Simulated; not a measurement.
# Au2Si2Dy, PBE +U with spin-orbit coupling: a self-consistent calculation at fixed positions

Program: an electronic-structure code (development build), plane waves with its own PAW datasets. The cell is a known structure type with other elements put in, at an estimated volume. It was generated, and needn't be a real material.

## Input

Lengths are in Å, energies in eV and positions fractional. Keys for the starting density, mixing and convergence are left out.

```yaml
crystal:
  lattice:
    - [0.0, 4.204687, 0.0]
    - [4.204687, 0.0, 0.0]
    - [2.102343, 2.102343, -4.995522]
  atoms:
    - { symbol: Au, position: [0.75, 0.25, 0.5] }
    - { symbol: Au, position: [0.25, 0.75, 0.5] }
    - { symbol: Si, position: [0.39, 0.39, 0.22] }
    - { symbol: Si, position: [0.61, 0.61, 0.78] }
    - { symbol: Dy, position: [0.0, 0.0, 0.0] }
kpoints:
  mp_grid: { grid: [5, 5, 4], shift: [0.5, 0.5, 0.5] }
magnetization:
  noncollinear: true
  spin_orbit: true
scf:
  occupations: { method: fermi_dirac }
hamiltonian:
  pseudopotentials: { kind: paw_fr }
  xc: pbe
  hubbard:
    projectors: all-electron-ortho-atomic
    sites: [{ species: Dy, l: f, u: 4.34, j: 0.69 }]
basis:
  ecutwfc: 420
```

## Result

- Free energy: -38262.4261 eV per cell, -7652.4852 eV per atom (its zero depends on the PAW datasets)
- Energy extrapolated to zero smearing: -38262.3685 eV per cell
- Valence electrons: 66
- k-points at the start of the run: 50 (the crystal's symmetry wasn't imposed)
- Spin: spinor wavefunctions, with every site's spin moment under 0.01 μB

Electrons near each atom are the smooth valence density's integral over a sphere (radii in Å: Au 1.40, Si 1.40, Dy 1.40). The spheres may overlap, only waves up to 11 Å⁻¹ are summed, and the values aren't ionic charges.

| Atom | Electrons |
|---|---|
| Au 1 | 18.11 |
| Au 2 | 18.11 |
| Si 3 | 3.78 |
| Si 4 | 3.78 |
| Dy 5 | 17.88 |

Eigenvalues of the Hubbard occupation matrices (spin and orbital together):

- Dy 5 4f: 0.00 0.00 0.01 0.01 0.81 0.81 0.99 0.99 1.00 1.00 1.00 1.00 1.00 1.00

Long-wave Fourier components of the smooth valence density, as its integral over the cell times exp(-iG·r), in electrons:

| h k l | d, Å | Re | Im |
|---|---|---|---|
| 0 0 1 | 4.995 | -14.0 | 0.00 |
| 0 1 0 | 3.876 | 11.9 | 0.00 |
| 1 0 0 | 3.876 | 11.9 | 0.00 |
| 0 1 1 | 3.876 | 11.9 | 0.00 |
| 1 0 1 | 3.876 | 11.9 | 0.00 |
| 1 -1 0 | 2.973 | -8.54 | 0.00 |
| 1 1 1 | 2.973 | -8.56 | 0.00 |
| 0 1 -1 | 2.611 | 11.9 | 0.00 |
| 1 0 -1 | 2.611 | 11.9 | 0.00 |
| 0 1 2 | 2.611 | 11.9 | 0.00 |
| 1 0 2 | 2.611 | 11.9 | 0.00 |
| 1 1 0 | 2.555 | 31.2 | 0.00 |
| 1 -1 1 | 2.555 | 31.2 | 0.00 |
| 1 -1 -1 | 2.555 | 31.2 | 0.00 |

A later search on this cell and these settings reached a state 694 meV per atom lower, so the state above isn't the ground state. An open f shell has many self-consistent states, and a run often ends in a higher one.
